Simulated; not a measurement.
# I6Pb2Pt, r2SCAN: a self-consistent calculation at fixed positions

Program: an electronic-structure code (development build), plane waves with its own PAW datasets. The cell is a known structure type with other elements put in, then strained and with its atoms displaced. It was generated, and needn't be a real material.

## Input

Lengths are in Å, energies in eV and positions fractional. Keys for the starting density, mixing and convergence are left out.

```yaml
crystal:
  lattice:
    - [-0.020441, 5.354483, 5.241373]
    - [5.397533, -0.274143, 5.495075]
    - [5.24609, 5.456742, -0.1227]
  atoms:
    - { symbol: I, position: [0.284038, 0.223802, 0.709186] }
    - { symbol: I, position: [0.762939, 0.771126, 0.223312] }
    - { symbol: I, position: [0.750449, 0.274627, 0.264451] }
    - { symbol: I, position: [0.253655, 0.756875, 0.741911] }
    - { symbol: I, position: [0.222302, 0.766537, 0.269123] }
    - { symbol: I, position: [0.787459, 0.254232, 0.770643] }
    - { symbol: Pb, position: [0.307511, 0.231024, 0.221859] }
    - { symbol: Pb, position: [0.73209, 0.807667, 0.74718] }
    - { symbol: Pt, position: [0.003221, 0.966125, 0.016433] }
kpoints:
  mp_grid: { grid: [3, 3, 3], shift: [0.0, 0.5, 0.0] }
magnetization:
  spin_polarized: false
scf:
  occupations: { method: fermi_dirac }
  lower_state_search: "off"
hamiltonian:
  pseudopotentials: { kind: paw }
  xc: r2scan
basis:
  ecutwfc: 500
```

## Result

- Free energy: -81547.3700 eV per cell, -9060.8189 eV per atom (its zero depends on the PAW datasets)
- Energy extrapolated to zero smearing: -81547.2787 eV per cell
- Valence electrons: 148
- k-points at the start of the run: 14
- Spin: not polarised

Electrons near each atom are the smooth valence density's integral over a sphere (radii in Å: I 1.40, Pb 1.40, Pt 1.40). The spheres may overlap, only waves up to 11 Å⁻¹ are summed, and the values aren't ionic charges.

| Atom | Electrons |
|---|---|
| I 1 | 15.07 |
| I 2 | 15.24 |
| I 3 | 15.07 |
| I 4 | 15.14 |
| I 5 | 15.10 |
| I 6 | 15.10 |
| Pb 7 | 11.68 |
| Pb 8 | 11.68 |
| Pt 9 | 17.25 |

Long-wave Fourier components of the smooth valence density, as its integral over the cell times exp(-iG·r), in electrons:

| h k l | d, Å | Re | Im |
|---|---|---|---|
| 0 1 0 | 6.531 | 25.1 | 2.80 |
| 0 0 1 | 6.291 | 14.3 | -1.70 |
| 1 0 0 | 6.143 | 14.1 | 0.48 |
| 1 1 1 | 6.115 | 19.0 | 1.29 |
| 1 0 1 | 5.531 | 22.8 | 3.93 |
| 1 1 0 | 5.419 | 21.7 | 6.15 |
| 0 1 1 | 5.329 | 21.1 | 6.41 |
| 0 1 -1 | 4.009 | 6.46 | 1.56 |
| 1 -1 0 | 3.897 | 4.49 | -9.91 |
| 1 2 1 | 3.844 | 5.51 | -4.21 |
| 1 1 2 | 3.781 | 7.60 | 17.3 |
| 1 0 -1 | 3.757 | 6.54 | 7.78 |
| 2 1 1 | 3.746 | 7.99 | -0.20 |
| 1 -1 1 | 3.419 | 3.44 | -3.87 |

This state isn't known to be the ground state.
